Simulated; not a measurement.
# O3CrCe, PBE: a self-consistent calculation at fixed positions

Program: an electronic-structure code (development build), plane waves with its own PAW datasets. The cell is strained, with displaced atoms. It was generated, and needn't be a real material.

## Input

Lengths are in Å, energies in eV and positions fractional. Keys for the starting density, mixing and convergence are left out.

```yaml
crystal:
  lattice:
    - [3.930758, -0.00147, 0.001728]
    - [-0.00147, 3.888028, -0.008266]
    - [0.001728, -0.008266, 3.893688]
  atoms:
    - { symbol: O, position: [0.534338, 0.511308, 0.022509] }
    - { symbol: O, position: [0.961835, 0.538538, 0.441318] }
    - { symbol: O, position: [0.498394, 0.054544, 0.513258] }
    - { symbol: Cr, position: [0.466612, 0.491854, 0.460433] }
    - { symbol: Ce, position: [0.006215, 0.98145, 0.049756] }
kpoints:
  mp_grid: { grid: [5, 5, 5], shift: [0.5, 0.5, 0.0] }
magnetization:
  spin_polarized: false
scf:
  occupations: { method: fermi_dirac }
  lower_state_search: "off"
hamiltonian:
  pseudopotentials: { kind: paw }
  xc: pbe
basis:
  ecutwfc: 420
```

## Result

- Free energy: -11659.3346 eV per cell, -2331.8669 eV per atom (its zero depends on the PAW datasets)
- Energy extrapolated to zero smearing: -11659.1763 eV per cell
- Valence electrons: 44
- k-points at the start of the run: 63
- Spin: not polarised

Electrons near each atom are the smooth valence density's integral over a sphere (radii in Å: O 0.95, Cr 1.40, Ce 1.40). The spheres may overlap, only waves up to 11 Å⁻¹ are summed, and the values aren't ionic charges.

| Atom | Electrons |
|---|---|
| O 1 | 5.75 |
| O 2 | 5.72 |
| O 3 | 5.75 |
| Cr 4 | 15.08 |
| Ce 5 | 9.31 |

Long-wave Fourier components of the smooth valence density, as the integral over the cell of the density times exp(-iG·r), in electrons:

| h k l | d, Å | Re | Im |
|---|---|---|---|
| 1 0 0 | 3.931 | -9.06 | -0.27 |
| 0 0 1 | 3.894 | -8.97 | -6.84 |
| 0 1 0 | 3.888 | -9.50 | 0.11 |
| 1 0 1 | 2.768 | 8.39 | 1.26 |
| 1 -1 0 | 2.765 | 9.10 | -3.31 |
| 1 0 -1 | 2.765 | 8.48 | 2.02 |
| 1 1 0 | 2.763 | 8.28 | 2.81 |
| 0 1 -1 | 2.757 | 7.39 | -1.71 |
| 0 1 1 | 2.745 | 8.46 | 5.02 |
| 1 -1 1 | 2.258 | 4.43 | -1.48 |
| 1 1 -1 | 2.256 | 4.96 | -1.85 |
| 1 1 1 | 2.251 | 5.58 | -5.89 |
| 1 -1 -1 | 2.251 | 5.17 | 2.96 |
| 2 0 0 | 1.965 | 15.5 | 2.72 |

This state isn't known to be the ground state. Spin polarisation was switched off, and a magnetic state may lie much lower.
